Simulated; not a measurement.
# Hg2Pd2, a composed functional: a self-consistent calculation at fixed positions

Program: an electronic-structure code (development build), plane waves with its own PAW datasets. The cell is strained, with displaced atoms. It was generated, and needn't be a real material.

## Input

Lengths are in Å, energies in eV and positions fractional. Keys for the starting density, mixing and convergence are left out.

```yaml
crystal:
  lattice:
    - [3.004533, -0.024256, -3.705413]
    - [-0.006738, 2.900847, 0.014319]
    - [3.015313, 0.010781, 3.714225]
  atoms:
    - { symbol: Hg, position: [0.003432, 0.021884, 0.007015] }
    - { symbol: Hg, position: [0.48011, 0.988393, 0.478123] }
    - { symbol: Pd, position: [0.9947, 0.496869, 0.49744] }
    - { symbol: Pd, position: [0.488747, 0.479406, 0.018986] }
kpoints:
  mp_grid: { grid: [4, 6, 4], shift: [0.5, 0.5, 0.0] }
magnetization:
  spin_polarized: false
scf:
  occupations: { method: fermi_dirac }
  lower_state_search: "off"
hamiltonian:
  pseudopotentials: { kind: paw }
  xc: { exchange: { pbe: 0.47, b88: 0.53 }, correlation: vwn5 }
basis:
  ecutwfc: 420
```

## Result

- Free energy: -41930.1735 eV per cell, -10482.5434 eV per atom (its zero depends on the PAW datasets)
- Energy extrapolated to zero smearing: -41930.1533 eV per cell
- Valence electrons: 76
- k-points at the start of the run: 48
- Spin: not polarised

Electrons near each atom are the smooth valence density's integral over a sphere (radii in Å: Hg 1.40, Pd 1.40). The spheres may overlap, only waves up to 11 Å⁻¹ are summed, and the values aren't ionic charges.

| Atom | Electrons |
|---|---|
| Hg 1 | 18.84 |
| Hg 2 | 18.86 |
| Pd 3 | 17.43 |
| Pd 4 | 17.47 |

Long-wave Fourier components of the smooth valence density, as its integral over the cell times exp(-iG·r), in electrons:

| h k l | d, Å | Re | Im |
|---|---|---|---|
| 0 0 1 | 4.681 | 0.03 | -4.95 |
| 1 0 0 | 4.668 | 0.15 | -2.93 |
| 1 0 -1 | 3.710 | 2.29 | -2.64 |
| 1 0 1 | 3.010 | 1.18 | 2.43 |
| 0 1 0 | 2.901 | 1.48 | -2.48 |
| 1 -1 0 | 2.474 | -0.07 | -0.05 |
| 0 1 1 | 2.469 | 0.05 | -3.78 |
| 0 1 -1 | 2.463 | 0.28 | -2.67 |
| 1 1 0 | 2.453 | -0.11 | -2.23 |
| 0 0 2 | 2.341 | 37.1 | -0.10 |
| 2 0 0 | 2.334 | 37.2 | 3.88 |
| 1 -1 -1 | 2.296 | 36.7 | 1.23 |
| 1 0 -2 | 2.290 | 0.51 | -0.70 |
| 2 0 -1 | 2.285 | -0.23 | 0.83 |

This state isn't known to be the ground state.
